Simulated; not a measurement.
# Sr4Fe2F2O6, a composed functional: a self-consistent calculation at fixed positions

Program: an electronic-structure code (development build), plane waves with its own PAW datasets. The cell is a slab in vacuum. It was generated, and needn't be a real material.

## Input

Lengths are in Å, energies in eV and positions fractional. Keys for the starting density, mixing and convergence are left out.

```yaml
crystal:
  lattice:
    - [3.774773, 0.0, 0.0]
    - [-0.026284, 3.771616, 0.0]
    - [0.0, 0.0, 27.69301953]
  atoms:
    - { symbol: Sr, position: [0.184078, 0.304675, 0.5494863] }
    - { symbol: Sr, position: [0.716757, 0.776974, 0.44215391] }
    - { symbol: Sr, position: [0.286407, 0.286963, 0.68228017] }
    - { symbol: Sr, position: [0.759659, 0.765756, 0.32418276] }
    - { symbol: Fe, position: [0.698624, 0.71032, 0.6165914] }
    - { symbol: Fe, position: [0.319568, 0.260269, 0.37433522] }
    - { symbol: F, position: [0.744582, 0.764691, 0.52693517] }
    - { symbol: F, position: [0.235944, 0.361214, 0.47425986] }
    - { symbol: O, position: [0.20999, 0.691456, 0.60456612] }
    - { symbol: O, position: [0.780426, 0.244944, 0.61318244] }
    - { symbol: O, position: [0.708752, 0.218226, 0.39592346] }
    - { symbol: O, position: [0.286551, 0.724514, 0.38715629] }
    - { symbol: O, position: [0.699885, 0.775366, 0.69306345] }
    - { symbol: O, position: [0.25644, 0.24921, 0.30693656] }
kpoints:
  mp_grid: { grid: [5, 5, 1], shift: [0.5, 0.5, 0.0] }
magnetization:
  spin_polarized: false
scf:
  occupations: { method: fermi_dirac, width: 0.0583 }
  lower_state_search: "off"
hamiltonian:
  pseudopotentials: { kind: paw }
  xc:
    exchange: { pbe: { weight: 1.0, kappa: 1.126, mu: 0.1232 } }
    correlation: pbesol
efield:
  axis: 3
  dipole_correction: true
  amplitude: 0.174
basis:
  ecutwfc: 420
```

## Result

- Free energy: -27850.4124 eV per cell, -1989.3152 eV per atom (its zero depends on the PAW datasets)
- Energy extrapolated to zero smearing: -27850.3510 eV per cell
- Valence electrons: 122
- k-points at the start of the run: 13
- Spin: not polarised

Electrons near each atom are the smooth valence density's integral over a sphere (radii in Å: Sr 1.40, Fe 1.40, F 0.96, O 0.95). The spheres may overlap, only waves up to 11 Å⁻¹ are summed, and the values aren't ionic charges.

| Atom | Electrons |
|---|---|
| Sr 1 | 8.45 |
| Sr 2 | 8.42 |
| Sr 3 | 8.10 |
| Sr 4 | 8.13 |
| Fe 5 | 16.57 |
| Fe 6 | 17.60 |
| F 7 | 6.70 |
| F 8 | 6.74 |
| O 9 | 5.73 |
| O 10 | 5.70 |
| O 11 | 5.90 |
| O 12 | 5.76 |
| O 13 | 5.53 |
| O 14 | 5.58 |

Long-wave Fourier components of the smooth valence density, as its integral over the cell times exp(-iG·r), in electrons:

| h k l | d, Å | Re | Im |
|---|---|---|---|
| 0 0 1 | 27.693 | -86.7 | -0.91 |
| 0 0 2 | 13.847 | 13.4 | 1.21 |
| 0 0 3 | 9.231 | 37.0 | 0.02 |
| 0 0 4 | 6.923 | -37.9 | -2.70 |
| 0 0 5 | 5.539 | 13.3 | 4.62 |
| 0 0 6 | 4.615 | 3.04 | -3.21 |
| 0 0 7 | 3.956 | -5.73 | -1.18 |
| 1 0 0 | 3.775 | -10.9 | 0.73 |
| 0 1 0 | 3.772 | -9.70 | 1.08 |
| 1 0 1 | 3.740 | -7.48 | 1.08 |
| 1 0 -1 | 3.740 | 20.4 | -3.52 |
| 0 1 1 | 3.737 | -5.39 | -5.57 |
| 0 1 -1 | 3.737 | 22.0 | 2.07 |
| 1 0 2 | 3.642 | 21.0 | -3.95 |

This state isn't known to be the ground state.
